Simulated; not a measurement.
# P8Hg8, a composed functional: a self-consistent calculation at fixed positions

Program: an electronic-structure code (development build), plane waves with its own PAW datasets. The cell is a known structure type with other elements put in, at an estimated volume. It was generated, and needn't be a real material.

## Input

Lengths are in Å, energies in eV and positions fractional. Keys for the starting density, mixing and convergence are left out.

```yaml
crystal:
  lattice:
    - [6.089377, 0.0, 0.0]
    - [0.0, 7.828508, 0.0]
    - [0.0, 0.0, 8.132401]
  atoms:
    - { symbol: P, position: [0.13827, 0.07273, 0.10086] }
    - { symbol: P, position: [0.36173, 0.92727, 0.60086] }
    - { symbol: P, position: [0.63827, 0.42727, 0.89914] }
    - { symbol: P, position: [0.86173, 0.57273, 0.39914] }
    - { symbol: P, position: [0.86173, 0.92727, 0.89914] }
    - { symbol: P, position: [0.63827, 0.07273, 0.39914] }
    - { symbol: P, position: [0.36173, 0.57273, 0.10086] }
    - { symbol: P, position: [0.13827, 0.42727, 0.60086] }
    - { symbol: Hg, position: [0.54016, 0.61934, 0.63509] }
    - { symbol: Hg, position: [0.95984, 0.38066, 0.13509] }
    - { symbol: Hg, position: [0.04016, 0.88066, 0.36491] }
    - { symbol: Hg, position: [0.45984, 0.11934, 0.86491] }
    - { symbol: Hg, position: [0.45984, 0.38066, 0.36491] }
    - { symbol: Hg, position: [0.04016, 0.61934, 0.86491] }
    - { symbol: Hg, position: [0.95984, 0.11934, 0.63509] }
    - { symbol: Hg, position: [0.54016, 0.88066, 0.13509] }
kpoints:
  mp_grid: { grid: [3, 3, 3], shift: [0.0, 0.5, 0.0] }
magnetization:
  spin_polarized: false
scf:
  occupations: { method: cold, width: 0.0376 }
  lower_state_search: "off"
hamiltonian:
  pseudopotentials: { kind: paw }
  xc:
    exchange: { pbe: { weight: 1.0, kappa: 0.828, mu: 0.2735 } }
    correlation: pbesol
basis:
  ecutwfc: 420
```

## Result

- Free energy: -117473.1379 eV per cell, -7342.0711 eV per atom (its zero depends on the PAW datasets)
- Energy extrapolated to zero smearing: -117473.1379 eV per cell
- Valence electrons: 200
- k-points at the start of the run: 8
- Spin: not polarised

Electrons near each atom are the smooth valence density's integral over a sphere (radii in Å: P 1.39, Hg 1.40). The spheres may overlap, only waves up to 11 Å⁻¹ are summed, and the values aren't ionic charges.

| Atom | Electrons |
|---|---|
| P 1 | 4.23 |
| P 2 | 4.23 |
| P 3 | 4.23 |
| P 4 | 4.23 |
| P 5 | 4.23 |
| P 6 | 4.23 |
| P 7 | 4.23 |
| P 8 | 4.23 |
| Hg 9 | 18.57 |
| Hg 10 | 18.57 |
| Hg 11 | 18.57 |
| Hg 12 | 18.57 |
| Hg 13 | 18.57 |
| Hg 14 | 18.57 |
| Hg 15 | 18.57 |
| Hg 16 | 18.57 |

Long-wave Fourier components of the smooth valence density, as its integral over the cell times exp(-iG·r), in electrons:

| h k l | d, Å | Re | Im |
|---|---|---|---|
| 1 1 1 | 4.138 | -46.7 | 0.00 |
| 1 1 -1 | 4.138 | -46.7 | 0.00 |
| 1 -1 1 | 4.138 | -46.7 | 0.00 |
| 1 -1 -1 | 4.138 | -46.7 | 0.00 |
| 0 0 2 | 4.066 | -8.60 | 0.00 |
| 0 2 0 | 3.914 | 21.7 | 0.00 |
| 0 2 1 | 3.527 | 75.4 | 0.00 |
| 0 2 -1 | 3.527 | -75.4 | 0.00 |
| 1 0 2 | 3.382 | 14.3 | 0.00 |
| 1 0 -2 | 3.382 | -14.3 | 0.00 |
| 1 1 2 | 3.104 | -71.4 | 0.00 |
| 1 1 -2 | 3.104 | 71.4 | 0.00 |
| 1 -1 2 | 3.104 | 71.4 | 0.00 |
| 1 -1 -2 | 3.104 | -71.4 | 0.00 |

This state isn't known to be the ground state.
